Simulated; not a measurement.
# Ga9K3, a composed functional: a self-consistent calculation at fixed positions

Program: an electronic-structure code (development build), plane waves with its own PAW datasets. The cell is a slab in vacuum. It was generated, and needn't be a real material.

## Input

Lengths are in Å, energies in eV and positions fractional. Keys for the starting density, mixing and convergence are left out.

```yaml
crystal:
  lattice:
    - [8.707557, 0.0, 0.0]
    - [2.43637, -5.889822, 0.0]
    - [0.0, 0.0, 18.465202]
  atoms:
    - { symbol: Ga, position: [0.341243, 0.630561, 0.140913] }
    - { symbol: Ga, position: [0.887076, 0.548167, 0.110987] }
    - { symbol: Ga, position: [0.340492, 0.020216, 0.14108] }
    - { symbol: Ga, position: [0.052879, 0.466653, 0.30745] }
    - { symbol: Ga, position: [0.634822, 0.386446, 0.082369] }
    - { symbol: Ga, position: [0.615489, 0.689037, 0.19688] }
    - { symbol: Ga, position: [0.626228, 0.983086, 0.086247] }
    - { symbol: Ga, position: [0.457306, 0.763845, 0.011346] }
    - { symbol: K, position: [0.520553, 0.236414, 0.295435] }
    - { symbol: K, position: [0.935898, 0.024382, 0.215875] }
    - { symbol: K, position: [0.018925, 0.986777, 0.019129] }
    - { symbol: Ga, position: [0.158035, 0.407963, 0.176173] }
kpoints:
  mp_grid: { grid: [3, 3, 1], shift: [0.5, 0.0, 0.0] }
magnetization:
  spin_polarized: false
scf:
  occupations: { method: cold, width: 0.0253 }
  lower_state_search: "off"
hamiltonian:
  pseudopotentials: { kind: paw }
  xc:
    exchange: { pbe: { weight: 1.0, kappa: 0.518, mu: 0.157 } }
    correlation: { pbe: { weight: 1.0, beta: 0.0373 } }
basis:
  ecutwfc: 420
```

## Result

- Free energy: -38406.7686 eV per cell, -3200.5641 eV per atom (its zero depends on the PAW datasets)
- Energy extrapolated to zero smearing: -38406.7672 eV per cell
- Valence electrons: 144
- k-points at the start of the run: 5
- Spin: not polarised

Electrons near each atom are the smooth valence density's integral over a sphere (radii in Å: Ga 1.40, K 1.40). The spheres may overlap, only waves up to 11 Å⁻¹ are summed, and the values aren't ionic charges.

| Atom | Electrons |
|---|---|
| Ga 1 | 11.97 |
| Ga 2 | 11.85 |
| Ga 3 | 12.05 |
| Ga 4 | 11.67 |
| Ga 5 | 11.94 |
| Ga 6 | 11.87 |
| Ga 7 | 11.91 |
| Ga 8 | 11.76 |
| K 9 | 7.83 |
| K 10 | 7.83 |
| K 11 | 7.81 |
| Ga 12 | 12.13 |

Long-wave Fourier components of the smooth valence density, as its integral over the cell times exp(-iG·r), in electrons:

| h k l | d, Å | Re | Im |
|---|---|---|---|
| 0 0 1 | 18.465 | 74.8 | -95.8 |
| 0 0 2 | 9.233 | -11.3 | -70.6 |
| 1 0 0 | 8.046 | -16.0 | -0.90 |
| 1 0 1 | 7.376 | -23.3 | 8.90 |
| 1 0 -1 | 7.376 | -16.5 | -0.46 |
| 0 0 3 | 6.155 | -18.7 | -24.9 |
| 1 0 2 | 6.066 | -10.3 | 27.1 |
| 1 0 -2 | 6.066 | -15.6 | -9.16 |
| 1 1 0 | 5.961 | -13.6 | -13.2 |
| 0 1 0 | 5.890 | -14.2 | 9.97 |
| 1 1 1 | 5.673 | 3.18 | 0.38 |
| 1 1 -1 | 5.673 | 7.63 | -36.3 |
| 0 1 1 | 5.611 | 3.52 | 34.2 |
| 0 1 -1 | 5.611 | 4.12 | -0.73 |

This state isn't known to be the ground state.
